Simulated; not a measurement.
# RbTlF6, PBEsol with spin-orbit coupling: a self-consistent calculation at fixed positions

Program: an electronic-structure code (development build), plane waves with its own PAW datasets. The cell is a known structure type with other elements put in, at an estimated volume. It was generated, and needn't be a real material.

## Input

Lengths are in Å, energies in eV and positions fractional. Keys for the starting density, mixing and convergence are left out.

```yaml
crystal:
  lattice:
    - [3.888283, 2.244903, 2.709273]
    - [-3.888283, 2.244903, 2.709273]
    - [0.0, -4.489806, 2.709273]
  atoms:
    - { symbol: Rb, position: [0.5, 0.5, 0.5] }
    - { symbol: Tl, position: [0.0, 0.0, 0.0] }
    - { symbol: F, position: [0.1993, 0.2839, 0.9179] }
    - { symbol: F, position: [0.9179, 0.1993, 0.2839] }
    - { symbol: F, position: [0.2839, 0.9179, 0.1993] }
    - { symbol: F, position: [0.8007, 0.7161, 0.0821] }
    - { symbol: F, position: [0.0821, 0.8007, 0.7161] }
    - { symbol: F, position: [0.7161, 0.0821, 0.8007] }
kpoints:
  mp_grid: { grid: [4, 4, 4], shift: [0.0, 0.0, 0.0] }
magnetization:
  noncollinear: true
  spin_orbit: true
scf:
  occupations: { method: fermi_dirac, width: 0.1085 }
hamiltonian:
  pseudopotentials: { kind: paw_fr }
  xc: pbesol
basis:
  ecutwfc: 420
```

## Result

- Free energy: -19342.7758 eV per cell, -2417.8470 eV per atom (its zero depends on the PAW datasets)
- Energy extrapolated to zero smearing: -19342.6306 eV per cell
- Valence electrons: 64
- k-points at the start of the run: 14
- Spin: spinor wavefunctions, with every site's spin moment under 0.01 μB

Electrons near each atom are the smooth valence density's integral over a sphere (radii in Å: Rb 1.40, Tl 1.40, F 0.96). The spheres may overlap, only waves up to 11 Å⁻¹ are summed, and the values aren't ionic charges.

| Atom | Electrons |
|---|---|
| Rb 1 | 7.42 |
| Tl 2 | 13.32 |
| F 3 | 6.73 |
| F 4 | 6.73 |
| F 5 | 6.73 |
| F 6 | 6.73 |
| F 7 | 6.73 |
| F 8 | 6.73 |

Long-wave Fourier components of the smooth valence density, as its integral over the cell times exp(-iG·r), in electrons:

| h k l | d, Å | Re | Im |
|---|---|---|---|
| 0 0 1 | 5.186 | 15.9 | 0.00 |
| 0 1 0 | 5.186 | 15.9 | 0.00 |
| 1 0 0 | 5.186 | 15.9 | 0.00 |
| 1 -1 0 | 3.888 | 13.8 | 0.00 |
| 0 1 -1 | 3.888 | 13.8 | 0.00 |
| 1 0 -1 | 3.888 | 13.8 | 0.00 |
| 0 1 1 | 3.479 | 13.1 | 0.00 |
| 1 0 1 | 3.479 | 13.1 | 0.00 |
| 1 1 0 | 3.479 | 13.1 | 0.00 |
| 1 -1 1 | 3.111 | 8.97 | 0.00 |
| 1 -1 -1 | 3.111 | 8.97 | 0.00 |
| 1 1 -1 | 3.111 | 8.97 | 0.00 |
| 1 1 1 | 2.709 | -22.6 | 0.00 |
| 0 0 2 | 2.593 | -2.92 | 0.00 |

A later search on this cell and these settings reached a state 17 meV per atom lower, so the state above isn't the ground state.
